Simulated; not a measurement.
# CoPdO2, HSE06: a self-consistent calculation at fixed positions

Program: an electronic-structure code (development build), plane waves with its own PAW datasets. The cell is a crystal's, with a point defect. It was generated, and needn't be a real material.

## Input

Lengths are in Å, energies in eV and positions fractional. Keys for the starting density, mixing and convergence are left out.

```yaml
crystal:
  lattice:
    - [1.377679, 2.384001, 0.002823]
    - [-1.386637, 2.389174, -0.002175]
    - [0.013458, -1.590274, 5.783624]
  atoms:
    - { symbol: Co, position: [0.939477, 0.050365, 0.016671], spin: 3.0 }
    - { symbol: Pd, position: [0.447059, 0.567836, 0.496948], spin: 1.0 }
    - { symbol: O, position: [0.116779, 0.146534, 0.370603], spin: 0.0 }
    - { symbol: O, position: [0.919664, 0.923561, 0.653176], spin: 0.0 }
kpoints:
  mp_grid: { grid: [5, 5, 2], shift: [0, 0, 0] }
magnetization:
  spin_polarized: true
scf:
  occupations: { method: fermi_dirac }
hamiltonian:
  pseudopotentials: { kind: paw }
  xc: hse06
basis:
  ecutwfc: 420
```

## Result

The hybrid ran on the mesh above. Its free energy and density were then corrected to a 7×7×3 mesh, by adding the change that a PBE run showed between the two meshes.

- Free energy: -13223.4271 eV per cell, -3305.8568 eV per atom (its zero depends on the PAW datasets)
- Valence electrons: 47
- k-points at the start of the run: 26
- Spin: collinear
- Total spin moment of the cell: about 1.9 μB

Electrons near each atom are the smooth valence density's integral over a sphere (radii in Å: Co 1.39, Pd 1.40, O 0.95). The spheres may overlap, only waves up to 11 Å⁻¹ are summed, and the values aren't ionic charges. The spin moments are the program's own, from other spheres that don't overlap.

| Atom | Electrons | Spin moment, μB |
|---|---|---|
| Co 1 | 16.45 | 1.79 |
| Pd 2 | 20.62 | 0.12 |
| O 3 | 6.29 | 0.01 |
| O 4 | 6.14 | 0.01 |

Long-wave Fourier components of the smooth valence density, as its integral over the cell times exp(-iG·r), in electrons:

| h k l | d, Å | Re | Im |
|---|---|---|---|
| 0 0 1 | 5.784 | -7.12 | -1.39 |
| 0 0 2 | 2.892 | 21.5 | -1.91 |
| 0 1 0 | 2.373 | 7.52 | -0.84 |
| 1 0 0 | 2.367 | 7.45 | 0.37 |
| 1 1 -1 | 2.364 | 5.88 | 1.76 |
| 0 1 -1 | 2.311 | 18.8 | -6.12 |
| 1 1 0 | 2.301 | 21.3 | -0.78 |
| 1 0 -1 | 2.301 | 17.6 | 7.74 |
| 1 0 1 | 2.095 | 10.9 | 6.63 |
| 0 1 1 | 2.095 | 10.3 | -5.40 |
| 1 1 -2 | 2.091 | 11.1 | 2.87 |
| 0 1 -2 | 1.974 | -1.76 | 2.57 |
| 1 1 1 | 1.967 | -2.67 | 2.31 |
| 1 0 -2 | 1.964 | -3.45 | 3.08 |

This state isn't known to be the ground state. A hybrid can settle in a wrong state on a partly filled d or f shell, so these values are doubtful.
